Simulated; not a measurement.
# NaBr, a composed functional: a self-consistent calculation at fixed positions

Program: an electronic-structure code (development build), plane waves with its own PAW datasets. The cell matches entry 9007466 of the Crystallography Open Database, at 1.041 times its volume per atom.

## Input

Lengths are in Å, energies in eV and positions fractional. Keys for the starting density, mixing and convergence are left out.

```yaml
crystal:
  lattice:
    - [0.0, 3.040042, 3.040042]
    - [3.040042, 0.0, 3.040042]
    - [3.040042, 3.040042, 0.0]
  atoms:
    - { symbol: Na, position: [0.0, 0.0, 0.0] }
    - { symbol: Br, position: [0.5, 0.5, 0.5] }
kpoints:
  mp_grid: { grid: [5, 5, 5], shift: [0.0, 0.0, 0.0] }
magnetization:
  spin_polarized: false
scf:
  occupations: { method: fermi_dirac, width: 0.0441 }
  lower_state_search: "off"
hamiltonian:
  pseudopotentials: { kind: paw }
  xc:
    exchange: { pbe: { weight: 1.0, kappa: 1.28, mu: 0.1901 } }
    correlation: pbe
basis:
  ecutwfc: 420
```

## Result

- Free energy: -4258.5283 eV per cell, -2129.2642 eV per atom (its zero depends on the PAW datasets)
- Energy extrapolated to zero smearing: -4258.5283 eV per cell
- Valence electrons: 16
- k-points at the start of the run: 10
- Spin: not polarised

Electrons near each atom are the smooth valence density's integral over a sphere (radii in Å: Na 1.40, Br 1.40). The spheres may overlap, only waves up to 11 Å⁻¹ are summed, and the values aren't ionic charges.

| Atom | Electrons |
|---|---|
| Na 1 | 8.18 |
| Br 2 | 6.12 |

Long-wave Fourier components of the smooth valence density, as its integral over the cell times exp(-iG·r), in electrons:

| h k l | d, Å | Re | Im |
|---|---|---|---|
| 0 0 1 | 3.510 | 3.28 | 0.00 |
| 0 1 0 | 3.510 | 3.28 | 0.00 |
| 1 0 0 | 3.510 | 3.28 | 0.00 |
| 1 1 1 | 3.510 | 3.28 | 0.00 |
| 0 1 1 | 3.040 | 9.64 | 0.00 |
| 1 0 1 | 3.040 | 9.64 | 0.00 |
| 1 1 0 | 3.040 | 9.64 | 0.00 |
| 0 1 -1 | 2.150 | 6.68 | 0.00 |
| 1 0 -1 | 2.150 | 6.68 | 0.00 |
| 1 1 2 | 2.150 | 6.68 | 0.00 |
| 1 2 1 | 2.150 | 6.68 | 0.00 |
| 1 -1 0 | 2.150 | 6.68 | 0.00 |
| 2 1 1 | 2.150 | 6.68 | 0.00 |
| 0 1 2 | 1.833 | 4.60 | 0.00 |

This state isn't known to be the ground state.
